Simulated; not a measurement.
# Ti2Tl4, r2SCAN: a self-consistent calculation at fixed positions

Program: an electronic-structure code (development build), plane waves with its own PAW datasets. The cell is a known structure type with other elements put in, then strained and with its atoms displaced. It was generated, and needn't be a real material.

## Input

Lengths are in Å, energies in eV and positions fractional. Keys for the starting density, mixing and convergence are left out.

```yaml
crystal:
  lattice:
    - [-3.066938, 3.081794, 2.583468]
    - [3.032528, -3.124765, 2.593475]
    - [3.092151, 3.149977, -2.633701]
  atoms:
    - { symbol: Ti, position: [0.23835, 0.248684, 0.004663] }
    - { symbol: Ti, position: [0.759587, 0.750357, 0.994763] }
    - { symbol: Tl, position: [0.642577, 0.142146, 0.791371] }
    - { symbol: Tl, position: [0.158196, 0.347214, 0.488833] }
    - { symbol: Tl, position: [0.341727, 0.840943, 0.181127] }
    - { symbol: Tl, position: [0.843392, 0.657101, 0.500878] }
kpoints:
  mp_grid: { grid: [5, 5, 4], shift: [0.5, 0.0, 0.0] }
magnetization:
  spin_polarized: false
scf:
  occupations: { method: fermi_dirac, width: 0.0307 }
  lower_state_search: "off"
hamiltonian:
  pseudopotentials: { kind: paw }
  xc: r2scan
basis:
  ecutwfc: 500
```

## Result

- Free energy: -50836.5207 eV per cell, -8472.7535 eV per atom (its zero depends on the PAW datasets)
- Energy extrapolated to zero smearing: -50836.5140 eV per cell
- Valence electrons: 76
- k-points at the start of the run: 51
- Spin: not polarised

Electrons near each atom are the smooth valence density's integral over a sphere (radii in Å: Ti 1.40, Tl 1.40). The spheres may overlap, only waves up to 11 Å⁻¹ are summed, and the values aren't ionic charges.

| Atom | Electrons |
|---|---|
| Ti 1 | 11.56 |
| Ti 2 | 11.55 |
| Tl 3 | 11.77 |
| Tl 4 | 11.79 |
| Tl 5 | 11.81 |
| Tl 6 | 11.79 |

Long-wave Fourier components of the smooth valence density, as its integral over the cell times exp(-iG·r), in electrons:

| h k l | d, Å | Re | Im |
|---|---|---|---|
| 0 0 1 | 4.385 | 6.29 | -0.03 |
| 1 -1 0 | 4.350 | 7.05 | 0.20 |
| 0 1 -1 | 4.014 | 1.17 | -0.15 |
| 1 0 -1 | 3.979 | 2.56 | -0.02 |
| 1 0 0 | 3.950 | 0.57 | -0.55 |
| 0 1 0 | 3.928 | 0.48 | 0.69 |
| 1 -1 1 | 3.115 | 5.36 | -0.52 |
| 1 -1 -1 | 3.062 | 4.26 | 0.60 |
| 1 1 -1 | 2.588 | 10.5 | -0.50 |
| 0 1 -2 | 2.474 | -16.3 | 1.78 |
| 1 0 -2 | 2.453 | 17.0 | -1.64 |
| 1 -2 1 | 2.450 | 16.1 | 0.73 |
| 1 0 1 | 2.432 | -15.8 | -1.55 |
| 2 -1 0 | 2.432 | 18.1 | 0.32 |

This state isn't known to be the ground state.
